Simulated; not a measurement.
# Li6NCd3, LDA: a self-consistent calculation at fixed positions

Program: an electronic-structure code (development build), plane waves with its own PAW datasets. The cell is disordered. It was generated, and needn't be a real material.

## Input

Lengths are in Å, energies in eV and positions fractional. Keys for the starting density, mixing and convergence are left out.

```yaml
crystal:
  lattice:
    - [5.079912, -0.040052, -0.130778]
    - [-1.137993, 5.223151, -0.445721]
    - [-0.088989, 0.356765, 6.144102]
  atoms:
    - { symbol: Li, position: [0.869273, 0.230667, 0.841831] }
    - { symbol: Li, position: [0.440868, 0.87407, 0.42881] }
    - { symbol: Li, position: [0.680533, 0.856742, 0.077854] }
    - { symbol: Li, position: [0.800129, 0.767257, 0.683592] }
    - { symbol: Li, position: [0.553093, 0.356271, 0.469445] }
    - { symbol: Li, position: [0.291761, 0.907638, 0.817556] }
    - { symbol: "N", position: [0.796697, 0.510995, 0.197126] }
    - { symbol: Cd, position: [0.076211, 0.462278, 0.494524] }
    - { symbol: Cd, position: [0.170596, 0.130445, 0.177749] }
    - { symbol: Cd, position: [0.399091, 0.446673, 0.862806] }
kpoints:
  mp_grid: { grid: [4, 4, 3], shift: [0.0, 0.0, 0.0] }
magnetization:
  spin_polarized: false
scf:
  occupations: { method: tetrahedron }
  lower_state_search: "off"
hamiltonian:
  pseudopotentials: { kind: paw }
  xc: lda
basis:
  ecutwfc: 420
```

## Result

- Free energy: -25934.8066 eV per cell, -2593.4807 eV per atom (its zero depends on the PAW datasets)
- Valence electrons: 83
- k-points at the start of the run: 26
- Spin: not polarised

Electrons near each atom are the smooth valence density's integral over a sphere (radii in Å: Li 1.40, N 1.02, Cd 1.40). The spheres may overlap, only waves up to 11 Å⁻¹ are summed, and the values aren't ionic charges.

| Atom | Electrons |
|---|---|
| Li 1 | 2.81 |
| Li 2 | 2.67 |
| Li 3 | 2.82 |
| Li 4 | 2.74 |
| Li 5 | 3.02 |
| Li 6 | 2.78 |
| N 7 | 4.38 |
| Cd 8 | 18.92 |
| Cd 9 | 18.85 |
| Cd 10 | 18.86 |

Long-wave Fourier components of the smooth valence density, as its integral over the cell times exp(-iG·r), in electrons:

| h k l | d, Å | Re | Im |
|---|---|---|---|
| 0 0 1 | 6.147 | 2.04 | -3.47 |
| 0 1 0 | 5.233 | -21.6 | -19.1 |
| 1 0 0 | 4.955 | 7.14 | -24.9 |
| 1 -1 0 | 4.070 | 16.5 | 7.47 |
| 0 1 -1 | 4.051 | 17.4 | 11.2 |
| 1 0 -1 | 3.949 | -12.6 | 12.3 |
| 0 1 1 | 3.921 | 4.54 | -19.6 |
| 1 0 1 | 3.772 | -17.2 | -17.3 |
| 1 -1 -1 | 3.413 | 34.3 | -4.94 |
| 1 -1 1 | 3.374 | 16.8 | -7.78 |
| 1 1 0 | 3.259 | -12.1 | -4.24 |
| 0 0 2 | 3.073 | 1.10 | 3.83 |
| 1 1 -1 | 2.943 | 35.6 | -15.3 |
| 1 1 1 | 2.820 | -5.95 | 8.39 |

This state isn't known to be the ground state.
